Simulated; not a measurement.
# Tl5K2Mn, a composed functional: a self-consistent calculation at fixed positions

Program: an electronic-structure code (development build), plane waves with its own PAW datasets. The cell is a crystal's, with a point defect. It was generated, and needn't be a real material.

## Input

Lengths are in Å, energies in eV and positions fractional. Keys for the starting density, mixing and convergence are left out.

```yaml
crystal:
  lattice:
    - [-0.131056, 5.079015, 4.975514]
    - [4.858328, -0.081387, 4.925846]
    - [4.806071, 4.97709, -0.02913]
  atoms:
    - { symbol: Tl, position: [0.726534, 0.203822, 0.324912] }
    - { symbol: Tl, position: [0.176908, 0.767452, 0.283552] }
    - { symbol: Tl, position: [0.249681, 0.771754, 0.768817] }
    - { symbol: Tl, position: [0.774989, 0.242618, 0.771903] }
    - { symbol: Tl, position: [0.745067, 0.810472, 0.220956] }
    - { symbol: K, position: [0.280887, 0.228882, 0.239786] }
    - { symbol: K, position: [0.727674, 0.741802, 0.773765] }
    - { symbol: Mn, position: [0.994152, 0.991402, 0.001733] }
kpoints:
  mp_grid: { grid: [3, 3, 3], shift: [0.0, 0.5, 0.0] }
magnetization:
  spin_polarized: false
scf:
  occupations: { method: fermi_dirac }
  lower_state_search: "off"
hamiltonian:
  pseudopotentials: { kind: paw }
  xc: { exchange: { slater: 0.11, rpw86: 0.89 }, correlation: pbe }
basis:
  ecutwfc: 420
```

## Result

- Free energy: -64370.6040 eV per cell, -8046.3255 eV per atom (its zero depends on the PAW datasets)
- Energy extrapolated to zero smearing: -64370.5103 eV per cell
- Valence electrons: 98
- k-points at the start of the run: 14
- Spin: not polarised

Electrons near each atom are the smooth valence density's integral over a sphere (radii in Å: Tl 1.40, K 1.40, Mn 1.40). The spheres may overlap, only waves up to 11 Å⁻¹ are summed, and the values aren't ionic charges.

| Atom | Electrons |
|---|---|
| Tl 1 | 11.33 |
| Tl 2 | 11.41 |
| Tl 3 | 11.47 |
| Tl 4 | 11.45 |
| Tl 5 | 11.61 |
| K 6 | 7.87 |
| K 7 | 7.89 |
| Mn 8 | 15.62 |

Long-wave Fourier components of the smooth valence density, as its integral over the cell times exp(-iG·r), in electrons:

| h k l | d, Å | Re | Im |
|---|---|---|---|
| 1 0 0 | 5.854 | 15.6 | 12.1 |
| 0 1 0 | 5.776 | 24.2 | 11.0 |
| 0 0 1 | 5.698 | 12.5 | -9.39 |
| 1 1 1 | 5.651 | 21.8 | 11.0 |
| 1 0 1 | 5.066 | 9.44 | -0.46 |
| 1 1 0 | 4.965 | 28.5 | 8.92 |
| 0 1 1 | 4.895 | 9.30 | -1.82 |
| 1 -1 0 | 3.587 | -0.66 | -1.00 |
| 2 1 1 | 3.552 | 16.4 | -0.08 |
| 0 1 -1 | 3.539 | 13.9 | 9.77 |
| 1 0 -1 | 3.514 | 14.4 | 1.18 |
| 1 2 1 | 3.458 | 16.3 | 6.56 |
| 1 1 2 | 3.457 | 1.10 | 11.0 |
| 2 0 1 | 3.079 | 3.94 | 6.28 |

This state isn't known to be the ground state.
